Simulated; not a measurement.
# Tl3Y3Mg3, r2SCAN: a self-consistent calculation at fixed positions

Program: an electronic-structure code (development build), plane waves with its own PAW datasets. The cell is a slab in vacuum. It was generated, and needn't be a real material.

## Input

Lengths are in Å, energies in eV and positions fractional. Keys for the starting density, mixing and convergence are left out.

```yaml
crystal:
  lattice:
    - [7.521832, 0.0, 0.0]
    - [-0.134686, -4.455865, 0.0]
    - [0.0, 0.0, 22.52281527]
  atoms:
    - { symbol: Tl, position: [0.761809, 0.535097, 0.58966528] }
    - { symbol: Tl, position: [0.751679, 0.531458, 0.39803694] }
    - { symbol: "Y", position: [0.041212, 0.040115, 0.62260491] }
    - { symbol: "Y", position: [0.693623, 0.020328, 0.49895778] }
    - { symbol: "Y", position: [0.045245, 0.982768, 0.3773951] }
    - { symbol: Tl, position: [0.245184, 0.016825, 0.49749853] }
    - { symbol: Mg, position: [0.372297, 0.514249, 0.42451999] }
    - { symbol: Mg, position: [0.993101, 0.503221, 0.49477348] }
    - { symbol: Mg, position: [0.360201, 0.514329, 0.56199143] }
kpoints:
  mp_grid: { grid: [3, 4, 1], shift: [0.0, 0.0, 0.0] }
magnetization:
  spin_polarized: false
scf:
  occupations: { method: cold, width: 0.1023 }
  lower_state_search: "off"
hamiltonian:
  pseudopotentials: { kind: paw }
  xc: r2scan
efield:
  axis: 3
  dipole_correction: true
basis:
  ecutwfc: 500
```

## Result

- Free energy: -51732.1478 eV per cell, -5748.0164 eV per atom (its zero depends on the PAW datasets)
- Energy extrapolated to zero smearing: -51732.1427 eV per cell
- Valence electrons: 102
- k-points at the start of the run: 7
- Spin: not polarised

Electrons near each atom are the smooth valence density's integral over a sphere (radii in Å: Tl 1.40, Y 1.40, Mg 1.40). The spheres may overlap, only waves up to 11 Å⁻¹ are summed, and the values aren't ionic charges.

| Atom | Electrons |
|---|---|
| Tl 1 | 11.47 |
| Tl 2 | 11.43 |
| Y 3 | 8.70 |
| Y 4 | 8.80 |
| Y 5 | 8.73 |
| Tl 6 | 11.56 |
| Mg 7 | 8.86 |
| Mg 8 | 9.06 |
| Mg 9 | 8.89 |

Long-wave Fourier components of the smooth valence density, as the integral over the cell of the density times exp(-iG·r), in electrons:

| h k l | d, Å | Re | Im |
|---|---|---|---|
| 0 0 1 | 22.523 | -88.2 | -2.18 |
| 0 0 2 | 11.261 | 54.3 | 2.90 |
| 1 0 0 | 7.518 | 13.0 | 2.41 |
| 0 0 3 | 7.508 | -17.3 | -1.64 |
| 1 0 1 | 7.132 | -8.74 | 0.09 |
| 1 0 -1 | 7.132 | -9.00 | -1.54 |
| 1 0 2 | 6.253 | -0.08 | -4.62 |
| 1 0 -2 | 6.253 | -0.49 | -2.31 |
| 0 0 4 | 5.631 | -7.52 | -0.87 |
| 1 0 3 | 5.312 | 6.49 | 8.79 |
| 1 0 -3 | 5.312 | 8.56 | 7.29 |
| 1 0 4 | 4.507 | -5.51 | -10.3 |
| 1 0 -4 | 4.507 | -9.19 | -11.1 |
| 0 0 5 | 4.505 | 14.1 | 3.23 |

This state isn't known to be the ground state.
